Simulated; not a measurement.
# Zn6P4, a composed functional: a self-consistent calculation at fixed positions

Program: an electronic-structure code (development build), plane waves with its own PAW datasets. The cell is strained, with displaced atoms. It was generated, and needn't be a real material.

## Input

Lengths are in Å, energies in eV and positions fractional. Keys for the starting density, mixing and convergence are left out.

```yaml
crystal:
  lattice:
    - [5.656509, 0.012843, 0.000769]
    - [0.012843, 5.657422, 0.010092]
    - [0.000769, 0.010092, 5.636303]
  atoms:
    - { symbol: Zn, position: [0.018487, 0.464203, 0.491462] }
    - { symbol: Zn, position: [0.033634, 0.488246, 0.988137] }
    - { symbol: Zn, position: [0.467576, 0.005682, 0.479707] }
    - { symbol: Zn, position: [0.988944, 0.982822, 0.518227] }
    - { symbol: Zn, position: [0.524621, 0.002402, 0.035663] }
    - { symbol: Zn, position: [0.523392, 0.485934, 0.020641] }
    - { symbol: P, position: [0.239848, 0.251289, 0.26778] }
    - { symbol: P, position: [0.238992, 0.738747, 0.749112] }
    - { symbol: P, position: [0.782126, 0.765857, 0.213139] }
    - { symbol: P, position: [0.739188, 0.250786, 0.751133] }
kpoints:
  mp_grid: { grid: [2, 2, 2], shift: [0, 0, 0] }
magnetization:
  spin_polarized: false
scf:
  occupations: { method: fermi_dirac, width: 0.1301 }
hamiltonian:
  pseudopotentials: { kind: paw }
  xc: { exchange: pbe, correlation: pbe, exx: { coeff: 0.053 } }
basis:
  ecutwfc: 420
```

## Result

The hybrid ran on the mesh above. Its free energy and density were then corrected to a 3×3×3 mesh, by adding the change that a PBE run showed between the two meshes.

- Free energy: -22936.6041 eV per cell, -2293.6604 eV per atom (its zero depends on the PAW datasets)
- Valence electrons: 92
- k-points at the start of the run: 8
- Spin: not polarised

Electrons near each atom are the smooth valence density's integral over a sphere (radii in Å: Zn 1.40, P 1.39). The spheres may overlap, only waves up to 11 Å⁻¹ are summed, and the values aren't ionic charges.

| Atom | Electrons |
|---|---|
| Zn 1 | 11.48 |
| Zn 2 | 11.44 |
| Zn 3 | 11.37 |
| Zn 4 | 11.40 |
| Zn 5 | 11.44 |
| Zn 6 | 11.33 |
| P 7 | 4.94 |
| P 8 | 4.65 |
| P 9 | 4.69 |
| P 10 | 4.66 |

Long-wave Fourier components of the smooth valence density, as its integral over the cell times exp(-iG·r), in electrons:

| h k l | d, Å | Re | Im |
|---|---|---|---|
| 0 1 0 | 5.657 | 0.32 | -3.46 |
| 1 0 0 | 5.657 | 1.14 | -1.72 |
| 0 0 1 | 5.636 | 0.23 | -3.47 |
| 1 1 0 | 4.009 | -18.6 | 2.70 |
| 0 1 1 | 4.000 | -19.4 | -1.01 |
| 1 0 1 | 3.993 | -18.5 | 9.31 |
| 1 0 -1 | 3.992 | -18.8 | -0.86 |
| 1 -1 0 | 3.991 | -17.9 | 2.07 |
| 0 1 -1 | 3.986 | -18.5 | 2.42 |
| 1 1 1 | 3.271 | -0.15 | 14.3 |
| 1 1 -1 | 3.263 | 0.29 | -7.93 |
| 1 -1 -1 | 3.261 | -0.06 | 6.75 |
| 1 -1 1 | 3.253 | -0.30 | -4.66 |
| 0 2 0 | 2.829 | 41.4 | 7.23 |

This state isn't known to be the ground state.
